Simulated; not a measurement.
# GdCa, r2SCAN: a self-consistent calculation at fixed positions

Program: an electronic-structure code (development build), plane waves with its own PAW datasets. The cell is a known structure type with other elements put in, at an estimated volume. It was generated, and needn't be a real material.

## Input

Lengths are in Å, energies in eV and positions fractional. Keys for the starting density, mixing and convergence are left out.

```yaml
crystal:
  lattice:
    - [0.0, 2.828717, 2.828717]
    - [2.828717, 0.0, 2.828717]
    - [2.828717, 2.828717, 0.0]
  atoms:
    - { symbol: Gd, position: [0.0, 0.0, 0.0] }
    - { symbol: Ca, position: [0.5, 0.5, 0.5] }
kpoints:
  mp_grid: { grid: [6, 6, 6], shift: [0.0, 0.0, 0.0] }
magnetization:
  spin_polarized: false
scf:
  occupations: { method: fermi_dirac }
  lower_state_search: standard
hamiltonian:
  pseudopotentials: { kind: paw }
  xc: r2scan
basis:
  ecutwfc: 500
```

## Result

- Free energy: -11157.5777 eV per cell, -5578.7889 eV per atom (its zero depends on the PAW datasets)
- Energy extrapolated to zero smearing: -11157.5440 eV per cell
- Valence electrons: 28
- k-points at the start of the run: 112 (the crystal's symmetry wasn't imposed)
- Spin: not polarised

Electrons near each atom are the smooth valence density's integral over a sphere (radii in Å: Gd 1.40, Ca 1.40). The spheres may overlap, only waves up to 11 Å⁻¹ are summed, and the values aren't ionic charges.

| Atom | Electrons |
|---|---|
| Gd 1 | 16.15 |
| Ca 2 | 8.90 |

Long-wave Fourier components of the smooth valence density, as its integral over the cell times exp(-iG·r), in electrons:

| h k l | d, Å | Re | Im |
|---|---|---|---|
| 0 0 1 | 3.266 | 5.27 | 0.00 |
| 0 1 0 | 3.266 | 5.30 | 0.00 |
| 1 0 0 | 3.266 | 5.27 | 0.00 |
| 1 1 1 | 3.266 | 5.27 | 0.00 |
| 0 1 1 | 2.829 | 15.1 | 0.00 |
| 1 0 1 | 2.829 | 15.1 | 0.00 |
| 1 1 0 | 2.829 | 15.1 | 0.00 |
| 0 1 -1 | 2.000 | 10.3 | 0.00 |
| 1 0 -1 | 2.000 | 10.3 | 0.00 |
| 1 1 2 | 2.000 | 10.3 | 0.00 |
| 1 2 1 | 2.000 | 10.3 | 0.00 |
| 1 -1 0 | 2.000 | 10.3 | 0.00 |
| 2 1 1 | 2.000 | 10.3 | 0.00 |
| 0 1 2 | 1.706 | 2.28 | 0.00 |

This state isn't known to be the ground state.
